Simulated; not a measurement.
# YNaS2, HSE06: a self-consistent calculation at fixed positions

Program: an electronic-structure code (development build), plane waves with its own PAW datasets. The cell is strained, with displaced atoms. It was generated, and needn't be a real material.

## Input

Lengths are in Å, energies in eV and positions fractional. Keys for the starting density, mixing and convergence are left out.

```yaml
crystal:
  lattice:
    - [4.17455, -0.045173, -0.040557]
    - [-2.126396, 3.456741, 0.040803]
    - [-2.168132, 1.206933, 6.582869]
  atoms:
    - { symbol: "Y", position: [0.487322, 0.448997, 0.526312] }
    - { symbol: Na, position: [0.985246, 0.999744, 0.978243] }
    - { symbol: S, position: [0.248362, 0.761774, 0.726742] }
    - { symbol: S, position: [0.75297, 0.226309, 0.268068] }
kpoints:
  mp_grid: { grid: [3, 3, 2], shift: [0, 0, 0] }
magnetization:
  spin_polarized: false
scf:
  occupations: { method: fermi_dirac, width: 0.0397 }
hamiltonian:
  pseudopotentials: { kind: paw }
  xc: hse06
basis:
  ecutwfc: 420
```

## Result

The hybrid ran on the mesh above. Its free energy and density were then corrected to a 5×5×3 mesh, by adding the change that a PBE run showed between the two meshes.

- Free energy: -7150.4286 eV per cell, -1787.6071 eV per atom (its zero depends on the PAW datasets)
- Valence electrons: 32
- k-points at the start of the run: 10
- Spin: not polarised

Electrons near each atom are the smooth valence density's integral over a sphere (radii in Å: Y 1.40, Na 1.40, S 1.32). The spheres may overlap, only waves up to 11 Å⁻¹ are summed, and the values aren't ionic charges.

| Atom | Electrons |
|---|---|
| Y 1 | 8.77 |
| Na 2 | 8.24 |
| S 3 | 5.49 |
| S 4 | 5.32 |

Long-wave Fourier components of the smooth valence density, as its integral over the cell times exp(-iG·r), in electrons:

| h k l | d, Å | Re | Im |
|---|---|---|---|
| 0 0 1 | 6.554 | -2.06 | 2.45 |
| 1 -1 -1 | 3.557 | 0.97 | 0.17 |
| 1 0 0 | 3.470 | 1.11 | 0.14 |
| 0 1 0 | 3.376 | 2.18 | -1.78 |
| 1 -1 0 | 3.357 | 6.16 | -0.50 |
| 1 0 -1 | 3.335 | 6.18 | 1.25 |
| 0 0 2 | 3.277 | 6.07 | -0.21 |
| 0 1 1 | 3.253 | 6.25 | 1.53 |
| 1 -1 -2 | 2.938 | 16.7 | -1.11 |
| 1 0 1 | 2.854 | 16.1 | 1.10 |
| 0 1 -1 | 2.800 | 15.1 | 1.43 |
| 1 0 -2 | 2.642 | 3.17 | -2.94 |
| 1 -1 1 | 2.626 | 3.16 | 3.12 |
| 0 1 2 | 2.602 | 2.26 | 1.75 |

This state isn't known to be the ground state.
